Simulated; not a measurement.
# Bi2Ag2K4, r2SCAN: a self-consistent calculation at fixed positions

Program: an electronic-structure code (development build), plane waves with its own PAW datasets. The cell is a slab in vacuum. It was generated, and needn't be a real material.

## Input

Lengths are in Å, energies in eV and positions fractional. Keys for the starting density, mixing and convergence are left out.

```yaml
crystal:
  lattice:
    - [6.79546, 0.0, 0.0]
    - [-0.011859, 6.380935, 0.0]
    - [0.0, 0.0, 16.727824]
  atoms:
    - { symbol: Bi, position: [0.783214, 0.761708, 0.034963] }
    - { symbol: Bi, position: [0.375153, 0.25896, 0.256193] }
    - { symbol: Ag, position: [0.579627, 0.985221, 0.135285] }
    - { symbol: Ag, position: [0.578792, 0.49002, 0.147064] }
    - { symbol: K, position: [0.111917, 0.760609, 0.216791] }
    - { symbol: K, position: [0.058084, 0.242191, 0.075469] }
    - { symbol: K, position: [0.873964, 0.270262, 0.33245] }
    - { symbol: K, position: [0.534425, 0.76591, 0.356416] }
kpoints:
  mp_grid: { grid: [3, 3, 1], shift: [0.0, 0.5, 0.0] }
magnetization:
  spin_polarized: false
scf:
  occupations: { method: gaussian, width: 0.021 }
  lower_state_search: "off"
hamiltonian:
  pseudopotentials: { kind: paw }
  xc: r2scan
basis:
  ecutwfc: 500
```

## Result

- Free energy: -46200.5109 eV per cell, -5775.0639 eV per atom (its zero depends on the PAW datasets)
- Energy extrapolated to zero smearing: -46200.5093 eV per cell
- Valence electrons: 104
- k-points at the start of the run: 5
- Spin: not polarised

Electrons near each atom are the smooth valence density's integral over a sphere (radii in Å: Bi 1.40, Ag 1.40, K 1.40). The spheres may overlap, only waves up to 11 Å⁻¹ are summed, and the values aren't ionic charges.

| Atom | Electrons |
|---|---|
| Bi 1 | 12.88 |
| Bi 2 | 12.93 |
| Ag 3 | 18.04 |
| Ag 4 | 18.00 |
| K 5 | 7.82 |
| K 6 | 7.81 |
| K 7 | 7.81 |
| K 8 | 7.81 |

Long-wave Fourier components of the smooth valence density, as its integral over the cell times exp(-iG·r), in electrons:

| h k l | d, Å | Re | Im |
|---|---|---|---|
| 0 0 1 | 16.728 | 37.5 | -74.0 |
| 0 0 2 | 8.364 | -17.4 | -35.0 |
| 1 0 0 | 6.795 | -26.5 | 19.5 |
| 0 1 0 | 6.381 | 0.83 | 0.40 |
| 1 0 1 | 6.296 | -0.56 | 40.6 |
| 1 0 -1 | 6.296 | -12.9 | -8.17 |
| 0 1 1 | 5.962 | -4.13 | 8.43 |
| 0 1 -1 | 5.962 | 8.78 | 6.56 |
| 0 0 3 | 5.576 | -7.64 | -14.7 |
| 1 0 2 | 5.274 | 26.2 | 32.1 |
| 1 0 -2 | 5.274 | 3.06 | -0.55 |
| 0 1 2 | 5.073 | 6.91 | 12.7 |
| 0 1 -2 | 5.073 | 0.85 | 15.6 |
| 1 -1 0 | 4.656 | 14.1 | 2.71 |

This state isn't known to be the ground state.
